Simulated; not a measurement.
# Pb4Br8, PBE: a self-consistent calculation at fixed positions

Program: an electronic-structure code (development build), plane waves with its own PAW datasets. The cell matches entry 9009196 of the Crystallography Open Database, at 0.989 times its volume per atom.

## Input

Lengths are in Å, energies in eV and positions fractional. Keys for the starting density, mixing and convergence are left out.

```yaml
crystal:
  lattice:
    - [9.432003, 0.0, 0.0]
    - [0.0, 8.039024, 0.0]
    - [0.0, 0.0, 4.749879]
  atoms:
    - { symbol: Pb, position: [0.087, 0.265, 0.25] }
    - { symbol: Pb, position: [0.913, 0.735, 0.75] }
    - { symbol: Pb, position: [0.587, 0.235, 0.75] }
    - { symbol: Pb, position: [0.413, 0.765, 0.25] }
    - { symbol: Br, position: [0.07, 0.86, 0.25] }
    - { symbol: Br, position: [0.93, 0.14, 0.75] }
    - { symbol: Br, position: [0.57, 0.64, 0.75] }
    - { symbol: Br, position: [0.43, 0.36, 0.25] }
    - { symbol: Br, position: [0.83, 0.48, 0.25] }
    - { symbol: Br, position: [0.17, 0.52, 0.75] }
    - { symbol: Br, position: [0.33, 0.02, 0.75] }
    - { symbol: Br, position: [0.67, 0.98, 0.25] }
kpoints:
  mp_grid: { grid: [2, 3, 4], shift: [0.5, 0.5, 0.5] }
magnetization:
  spin_polarized: false
scf:
  occupations: { method: fermi_dirac }
  lower_state_search: "off"
hamiltonian:
  pseudopotentials: { kind: paw }
  xc: pbe
basis:
  ecutwfc: 420
```

## Result

- Free energy: -69901.7294 eV per cell, -5825.1441 eV per atom (its zero depends on the PAW datasets)
- Energy extrapolated to zero smearing: -69901.7294 eV per cell
- Valence electrons: 112
- k-points at the start of the run: 4
- Spin: not polarised

Electrons near each atom are the smooth valence density's integral over a sphere (radii in Å: Pb 1.40, Br 1.40). The spheres may overlap, only waves up to 11 Å⁻¹ are summed, and the values aren't ionic charges.

| Atom | Electrons |
|---|---|
| Pb 1 | 11.77 |
| Pb 2 | 11.77 |
| Pb 3 | 11.77 |
| Pb 4 | 11.77 |
| Br 5 | 6.08 |
| Br 6 | 6.08 |
| Br 7 | 6.08 |
| Br 8 | 6.08 |
| Br 9 | 6.05 |
| Br 10 | 6.05 |
| Br 11 | 6.05 |
| Br 12 | 6.05 |

Long-wave Fourier components of the smooth valence density, as its integral over the cell times exp(-iG·r), in electrons:

| h k l | d, Å | Re | Im |
|---|---|---|---|
| 1 1 0 | 6.118 | -1.51 | 0.00 |
| 1 -1 0 | 6.118 | -1.51 | 0.00 |
| 2 0 0 | 4.716 | 21.0 | 0.00 |
| 1 0 1 | 4.242 | -12.0 | 0.00 |
| 1 0 -1 | 4.242 | 12.0 | 0.00 |
| 2 1 0 | 4.068 | -21.3 | 0.00 |
| 2 -1 0 | 4.068 | 21.3 | 0.00 |
| 0 2 0 | 4.019 | -23.5 | 0.00 |
| 1 1 1 | 3.752 | -20.3 | 0.00 |
| 1 1 -1 | 3.752 | 20.3 | 0.00 |
| 1 -1 1 | 3.752 | 20.3 | 0.00 |
| 1 -1 -1 | 3.752 | -20.3 | 0.00 |
| 1 2 0 | 3.698 | 6.59 | 0.00 |
| 1 -2 0 | 3.698 | -6.59 | 0.00 |

This state isn't known to be the ground state.
